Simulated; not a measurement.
# CdRb2Se2O6, revPBE with spin-orbit coupling: a self-consistent calculation at fixed positions

Program: an electronic-structure code (development build), plane waves with its own PAW datasets. The cell is strained, with displaced atoms. It was generated, and needn't be a real material.

## Input

Lengths are in Å, energies in eV and positions fractional. Keys for the starting density, mixing and convergence are left out.

```yaml
crystal:
  lattice:
    - [5.570249, 0.033886, -0.047847]
    - [-2.755779, 4.796153, 0.01204]
    - [-2.829895, 1.571777, 6.273671]
  atoms:
    - { symbol: Cd, position: [0.015612, 0.005043, 0.997869] }
    - { symbol: Rb, position: [0.792145, 0.186447, 0.410939] }
    - { symbol: Rb, position: [0.204021, 0.801585, 0.593379] }
    - { symbol: Se, position: [0.631286, 0.365339, 0.869447] }
    - { symbol: Se, position: [0.367758, 0.612823, 0.127317] }
    - { symbol: O, position: [0.760987, 0.264336, 0.780813] }
    - { symbol: O, position: [0.750226, 0.730763, 0.774262] }
    - { symbol: O, position: [0.29368, 0.248741, 0.779431] }
    - { symbol: O, position: [0.271941, 0.754186, 0.236263] }
    - { symbol: O, position: [0.702579, 0.744969, 0.2226] }
    - { symbol: O, position: [0.248578, 0.273277, 0.228289] }
kpoints:
  mp_grid: { grid: [4, 4, 3], shift: [0.0, 0.5, 0.5] }
magnetization:
  noncollinear: true
  spin_orbit: true
scf:
  occupations: { method: fermi_dirac }
hamiltonian:
  pseudopotentials: { kind: paw_fr }
  xc: revpbe
basis:
  ecutwfc: 420
```

## Result

- Free energy: -29163.2950 eV per cell, -2651.2086 eV per atom (its zero depends on the PAW datasets)
- Energy extrapolated to zero smearing: -29163.2950 eV per cell
- Valence electrons: 106
- k-points at the start of the run: 24
- Spin: spinor wavefunctions, with every site's spin moment under 0.01 μB

Electrons near each atom are the smooth valence density's integral over a sphere (radii in Å: Cd 1.40, Rb 1.40, Se 1.40, O 0.95). The spheres may overlap, only waves up to 11 Å⁻¹ are summed, and the values aren't ionic charges.

| Atom | Electrons |
|---|---|
| Cd 1 | 18.86 |
| Rb 2 | 7.53 |
| Rb 3 | 7.52 |
| Se 4 | 18.23 |
| Se 5 | 18.02 |
| O 6 | 6.07 |
| O 7 | 5.79 |
| O 8 | 5.94 |
| O 9 | 5.86 |
| O 10 | 5.93 |
| O 11 | 5.91 |

Long-wave Fourier components of the smooth valence density, as its integral over the cell times exp(-iG·r), in electrons:

| h k l | d, Å | Re | Im |
|---|---|---|---|
| 0 0 1 | 6.253 | 30.6 | 0.46 |
| 1 0 0 | 4.672 | -1.12 | -1.61 |
| 0 1 0 | 4.667 | 0.49 | -1.51 |
| 1 -1 -1 | 4.660 | -1.77 | 0.00 |
| 1 0 -1 | 4.336 | 19.1 | -2.63 |
| 0 1 1 | 4.274 | 17.0 | -1.31 |
| 1 -1 0 | 4.248 | 15.6 | -0.19 |
| 1 -1 -2 | 3.374 | -16.2 | 0.80 |
| 0 1 -1 | 3.367 | -16.0 | -2.12 |
| 1 0 1 | 3.341 | -15.8 | 0.08 |
| 0 0 2 | 3.127 | -9.69 | 1.45 |
| 1 0 -2 | 2.992 | 42.3 | -1.58 |
| 0 1 2 | 2.952 | 41.2 | 0.92 |
| 1 -1 1 | 2.937 | 41.4 | -1.81 |

This state isn't known to be the ground state.
